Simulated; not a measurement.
# Ca2Cr2O8, a composed functional: a self-consistent calculation at fixed positions

Program: an electronic-structure code (development build), plane waves with its own PAW datasets. The cell is a slab in vacuum. It was generated, and needn't be a real material.

## Input

Lengths are in Å, energies in eV and positions fractional. Keys for the starting density, mixing and convergence are left out.

```yaml
crystal:
  lattice:
    - [6.172081, 0.0, 0.0]
    - [-1.711294, 5.636167, 0.0]
    - [0.0, 0.0, 11.824883]
  atoms:
    - { symbol: Ca, position: [0.843412, 0.157384, 0.142556] }
    - { symbol: Ca, position: [0.23717, 0.751054, 0.246339] }
    - { symbol: Cr, position: [0.634314, 0.365295, 0.335032] }
    - { symbol: Cr, position: [0.454335, 0.560751, 0.049343] }
    - { symbol: O, position: [0.874035, 0.46247, 0.274368] }
    - { symbol: O, position: [0.986565, 0.993914, 0.305927] }
    - { symbol: O, position: [0.523828, 0.111498, 0.274784] }
    - { symbol: O, position: [0.61427, 0.386205, 0.053791] }
    - { symbol: O, position: [0.207063, 0.438992, 0.11376] }
    - { symbol: O, position: [0.470901, 0.534319, 0.337633] }
    - { symbol: O, position: [0.572891, 0.795071, 0.114268] }
    - { symbol: O, position: [0.0804, 0.907141, 0.076882] }
kpoints:
  mp_grid: { grid: [3, 3, 1], shift: [0.5, 0.0, 0.0] }
magnetization:
  spin_polarized: false
scf:
  occupations: { method: fermi_dirac }
  lower_state_search: "off"
hamiltonian:
  pseudopotentials: { kind: paw }
  xc: { exchange: { slater: 0.24, rpbe: 0.76 }, correlation: lyp }
basis:
  ecutwfc: 420
```

## Result

- Free energy: -14852.6939 eV per cell, -1237.7245 eV per atom (its zero depends on the PAW datasets)
- Energy extrapolated to zero smearing: -14852.4465 eV per cell
- Valence electrons: 96
- k-points at the start of the run: 5
- Spin: not polarised

Electrons near each atom are the smooth valence density's integral over a sphere (radii in Å: Ca 1.40, Cr 1.40, O 0.95). The spheres may overlap, only waves up to 11 Å⁻¹ are summed, and the values aren't ionic charges.

| Atom | Electrons |
|---|---|
| Ca 1 | 8.51 |
| Ca 2 | 8.46 |
| Cr 3 | 16.26 |
| Cr 4 | 16.14 |
| O 5 | 5.76 |
| O 6 | 5.32 |
| O 7 | 5.72 |
| O 8 | 5.67 |
| O 9 | 5.67 |
| O 10 | 5.69 |
| O 11 | 5.79 |
| O 12 | 5.31 |

Long-wave Fourier components of the smooth valence density, as its integral over the cell times exp(-iG·r), in electrons:

| h k l | d, Å | Re | Im |
|---|---|---|---|
| 0 0 1 | 11.825 | 24.9 | -67.4 |
| 0 0 2 | 5.912 | -14.4 | -12.1 |
| 1 0 0 | 5.906 | -18.6 | 6.55 |
| 0 1 0 | 5.636 | -18.5 | -3.96 |
| 1 0 1 | 5.284 | 1.14 | 3.23 |
| 1 0 -1 | 5.284 | -11.2 | -13.8 |
| 0 1 1 | 5.088 | -9.91 | 15.1 |
| 0 1 -1 | 5.088 | -0.43 | -2.11 |
| 1 -1 0 | 4.840 | 3.50 | -0.97 |
| 1 -1 1 | 4.479 | 4.61 | 19.6 |
| 1 -1 -1 | 4.479 | 11.3 | 9.44 |
| 1 0 2 | 4.178 | -14.5 | -7.88 |
| 1 0 -2 | 4.178 | -0.43 | -0.42 |
| 0 1 2 | 4.080 | 0.41 | 1.35 |

This state isn't known to be the ground state.
